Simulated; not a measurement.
# Si4Ru6La2, PBEsol: a self-consistent calculation at fixed positions

Program: an electronic-structure code (development build), plane waves with its own PAW datasets. The cell is strained, with displaced atoms. It was generated, and needn't be a real material.

## Input

Lengths are in Å, energies in eV and positions fractional. Keys for the starting density, mixing and convergence are left out.

```yaml
crystal:
  lattice:
    - [2.844848, 4.889334, -0.034213]
    - [-2.875435, 4.906994, -0.002354]
    - [-0.039964, -0.026483, 7.074311]
  atoms:
    - { symbol: Si, position: [0.340707, 0.356487, 0.018833] }
    - { symbol: Si, position: [0.636109, 0.688434, 0.476941] }
    - { symbol: Si, position: [0.650228, 0.680942, 0.052337] }
    - { symbol: Si, position: [0.351249, 0.327652, 0.525952] }
    - { symbol: Ru, position: [0.448942, 0.504359, 0.242694] }
    - { symbol: Ru, position: [0.489351, 0.999345, 0.75862] }
    - { symbol: Ru, position: [0.982879, 0.489522, 0.273198] }
    - { symbol: Ru, position: [0.502328, 0.500763, 0.750041] }
    - { symbol: Ru, position: [0.488374, 0.018698, 0.252416] }
    - { symbol: Ru, position: [0.94124, 0.534044, 0.731836] }
    - { symbol: La, position: [0.001886, 0.967966, 0.008116] }
    - { symbol: La, position: [0.987805, 0.013679, 0.505384] }
kpoints:
  mp_grid: { grid: [4, 4, 3], shift: [0.0, 0.5, 0.0] }
magnetization:
  spin_polarized: false
scf:
  occupations: { method: fermi_dirac }
  lower_state_search: "off"
hamiltonian:
  pseudopotentials: { kind: paw }
  xc: pbesol
basis:
  ecutwfc: 420
```

## Result

- Free energy: -49712.8823 eV per cell, -4142.7402 eV per atom (its zero depends on the PAW datasets)
- Energy extrapolated to zero smearing: -49712.7248 eV per cell
- Valence electrons: 134
- k-points at the start of the run: 24
- Spin: not polarised

Electrons near each atom are the smooth valence density's integral over a sphere (radii in Å: Si 1.40, Ru 1.40, La 1.40). The spheres may overlap, only waves up to 11 Å⁻¹ are summed, and the values aren't ionic charges.

| Atom | Electrons |
|---|---|
| Si 1 | 4.45 |
| Si 2 | 4.27 |
| Si 3 | 4.21 |
| Si 4 | 4.17 |
| Ru 5 | 15.84 |
| Ru 6 | 15.34 |
| Ru 7 | 15.54 |
| Ru 8 | 15.45 |
| Ru 9 | 15.68 |
| Ru 10 | 15.29 |
| La 11 | 8.25 |
| La 12 | 8.25 |

Long-wave Fourier components of the smooth valence density, as its integral over the cell times exp(-iG·r), in electrons:

| h k l | d, Å | Re | Im |
|---|---|---|---|
| 0 0 1 | 7.074 | -2.66 | -1.49 |
| 0 1 0 | 4.953 | -16.4 | 2.14 |
| 1 0 0 | 4.926 | -18.0 | 0.64 |
| 1 1 0 | 4.898 | -16.2 | 0.44 |
| 0 1 1 | 4.069 | -0.90 | 2.26 |
| 1 0 -1 | 4.068 | 2.52 | -0.61 |
| 0 1 -1 | 4.046 | 5.97 | 1.11 |
| 1 1 -1 | 4.041 | -0.80 | 1.27 |
| 1 0 1 | 4.017 | -9.95 | -2.39 |
| 1 1 1 | 4.013 | 7.24 | 2.82 |
| 0 0 2 | 3.537 | -49.3 | -1.30 |
| 1 0 -2 | 2.892 | 24.7 | -0.31 |
| 0 1 2 | 2.886 | 24.1 | 1.30 |
| 1 1 -2 | 2.878 | 23.1 | 4.46 |

This state isn't known to be the ground state.
